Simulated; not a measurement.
# Ce4N2Cl6, PBE: a self-consistent calculation at fixed positions

Program: an electronic-structure code (development build), plane waves with its own PAW datasets. The cell is strained, with displaced atoms. It was generated, and needn't be a real material.

## Input

Lengths are in Å, energies in eV and positions fractional. Keys for the starting density, mixing and convergence are left out.

```yaml
crystal:
  lattice:
    - [0.0038, 0.027409, 5.90862]
    - [6.751249, -3.373151, 2.943139]
    - [6.707943, 3.295162, -2.934721]
  atoms:
    - { symbol: Ce, position: [0.171936, 0.916707, 0.271112] }
    - { symbol: Ce, position: [0.816247, 0.086292, 0.720105] }
    - { symbol: Ce, position: [0.329343, 0.269329, 0.916063] }
    - { symbol: Ce, position: [0.691782, 0.723992, 0.091241] }
    - { symbol: "N", position: [0.244405, 0.998662, 0.999598] }
    - { symbol: "N", position: [0.747924, 0.001745, 0.994905] }
    - { symbol: Cl, position: [0.752826, 0.500565, 0.492542] }
    - { symbol: Cl, position: [0.246353, 0.501175, 0.502442] }
    - { symbol: Cl, position: [0.308609, 0.995075, 0.615521] }
    - { symbol: Cl, position: [0.68607, 0.015578, 0.390842] }
    - { symbol: Cl, position: [0.193078, 0.606901, 0.995436] }
    - { symbol: Cl, position: [0.818947, 0.38803, 0.019385] }
kpoints:
  mp_grid: { grid: [4, 3, 3], shift: [0.5, 0.5, 0.5] }
magnetization:
  spin_polarized: false
scf:
  occupations: { method: fermi_dirac }
  lower_state_search: "off"
hamiltonian:
  pseudopotentials: { kind: paw }
  xc: pbe
basis:
  ecutwfc: 420
```

## Result

- Free energy: -33571.4351 eV per cell, -2797.6196 eV per atom (its zero depends on the PAW datasets)
- Energy extrapolated to zero smearing: -33570.8331 eV per cell
- Valence electrons: 100
- k-points at the start of the run: 18
- Spin: not polarised

Electrons near each atom are the smooth valence density's integral over a sphere (radii in Å: Ce 1.40, N 1.02, Cl 1.28). The spheres may overlap, only waves up to 11 Å⁻¹ are summed, and the values aren't ionic charges.

| Atom | Electrons |
|---|---|
| Ce 1 | 9.46 |
| Ce 2 | 9.45 |
| Ce 3 | 9.45 |
| Ce 4 | 9.45 |
| N 5 | 4.93 |
| N 6 | 4.99 |
| Cl 7 | 6.32 |
| Cl 8 | 6.34 |
| Cl 9 | 6.26 |
| Cl 10 | 6.27 |
| Cl 11 | 6.25 |
| Cl 12 | 6.26 |

Long-wave Fourier components of the smooth valence density, as its integral over the cell times exp(-iG·r), in electrons:

| h k l | d, Å | Re | Im |
|---|---|---|---|
| 0 1 1 | 6.729 | 16.5 | 1.24 |
| 0 1 0 | 6.023 | 13.4 | -0.69 |
| 0 0 1 | 5.967 | 13.1 | -0.83 |
| 1 1 0 | 5.413 | -0.41 | 1.03 |
| 1 0 -1 | 5.407 | -0.58 | 0.66 |
| 1 0 0 | 4.450 | 0.71 | 0.45 |
| 1 1 -1 | 4.410 | 0.37 | 0.23 |
| 0 2 1 | 3.747 | -8.15 | 0.56 |
| 1 -1 -1 | 3.724 | 11.3 | -0.40 |
| 0 1 2 | 3.707 | -8.39 | -0.34 |
| 1 2 0 | 3.703 | 11.1 | 0.19 |
| 1 1 1 | 3.701 | -11.1 | -0.03 |
| 1 0 -2 | 3.674 | -9.91 | 0.94 |
| 1 2 1 | 3.575 | 0.01 | -0.36 |

This state isn't known to be the ground state.
